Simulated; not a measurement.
# Pr4Pd4Sn4, BLYP +U: a self-consistent calculation at fixed positions

Program: an electronic-structure code (development build), plane waves with its own PAW datasets. The cell is strained, with displaced atoms. It was generated, and needn't be a real material.

## Input

Lengths are in Å, energies in eV and positions fractional. Keys for the starting density, mixing and convergence are left out.

```yaml
crystal:
  lattice:
    - [7.164381, 0.007613, 0.006639]
    - [0.004766, 4.609241, 0.10977]
    - [0.007087, 0.187148, 7.689522]
  atoms:
    - { symbol: Pr, position: [0.996444, 0.250032, 0.697729] }
    - { symbol: Pr, position: [0.495145, 0.751911, 0.206683] }
    - { symbol: Pr, position: [0.500431, 0.262262, 0.80173] }
    - { symbol: Pr, position: [0.995017, 0.75326, 0.302699] }
    - { symbol: Pd, position: [0.20426, 0.245468, 0.097927] }
    - { symbol: Pd, position: [0.310467, 0.756726, 0.59593] }
    - { symbol: Pd, position: [0.689491, 0.257595, 0.406088] }
    - { symbol: Pd, position: [0.797796, 0.761492, 0.913135] }
    - { symbol: Sn, position: [0.299486, 0.247884, 0.41186] }
    - { symbol: Sn, position: [0.200567, 0.760908, 0.904162] }
    - { symbol: Sn, position: [0.805938, 0.252514, 0.097349] }
    - { symbol: Sn, position: [0.693382, 0.744431, 0.587683] }
kpoints:
  mp_grid: { grid: [3, 4, 3], shift: [0.5, 0.5, 0.0] }
magnetization:
  spin_polarized: false
scf:
  occupations: { method: gaussian, width: 0.1051 }
hamiltonian:
  pseudopotentials: { kind: paw }
  xc: blyp
  hubbard:
    projectors: all-electron-ortho-atomic
    sites: [{ species: Pr, l: f, u: 3.66, j: 0.76 }]
basis:
  ecutwfc: 420
```

## Result

- Free energy: -79926.5778 eV per cell, -6660.5482 eV per atom (its zero depends on the PAW datasets)
- Energy extrapolated to zero smearing: -79926.5411 eV per cell
- Valence electrons: 180
- k-points at the start of the run: 18
- Spin: not polarised

Electrons near each atom are the smooth valence density's integral over a sphere (radii in Å: Pr 1.40, Pd 1.40, Sn 1.40). The spheres may overlap, only waves up to 11 Å⁻¹ are summed, and the values aren't ionic charges.

| Atom | Electrons |
|---|---|
| Pr 1 | 10.50 |
| Pr 2 | 10.52 |
| Pr 3 | 10.51 |
| Pr 4 | 10.52 |
| Pd 5 | 17.52 |
| Pd 6 | 17.57 |
| Pd 7 | 17.56 |
| Pd 8 | 17.49 |
| Sn 9 | 12.66 |
| Sn 10 | 12.61 |
| Sn 11 | 12.62 |
| Sn 12 | 12.63 |

Eigenvalues of the Hubbard occupation matrices (for one spin):

- Pr 1 4f: 0.01 0.01 0.01 0.03 0.06 0.07 0.95
- Pr 2 4f: 0.01 0.01 0.01 0.04 0.05 0.07 0.95
- Pr 3 4f: 0.01 0.01 0.01 0.04 0.05 0.07 0.95
- Pr 4 4f: 0.01 0.01 0.01 0.03 0.06 0.07 0.95

Long-wave Fourier components of the smooth valence density, as its integral over the cell times exp(-iG·r), in electrons:

| h k l | d, Å | Re | Im |
|---|---|---|---|
| 0 0 1 | 7.683 | -1.14 | -1.09 |
| 1 0 0 | 7.164 | -2.76 | -0.13 |
| 1 0 1 | 5.244 | 18.4 | -0.47 |
| 1 0 -1 | 5.235 | 17.1 | 0.72 |
| 0 1 0 | 4.605 | 1.36 | -0.02 |
| 0 1 1 | 4.037 | -21.9 | 0.64 |
| 1 1 0 | 3.877 | 0.75 | -2.50 |
| 1 -1 0 | 3.870 | 1.95 | -1.16 |
| 0 1 -1 | 3.869 | 25.2 | -0.19 |
| 0 0 2 | 3.841 | 12.5 | -0.24 |
| 2 0 0 | 3.582 | -42.9 | 1.38 |
| 1 1 1 | 3.521 | -10.4 | 3.41 |
| 1 -1 -1 | 3.513 | 13.1 | 1.15 |
| 1 1 -1 | 3.405 | -11.4 | 0.09 |

This state isn't known to be the ground state.
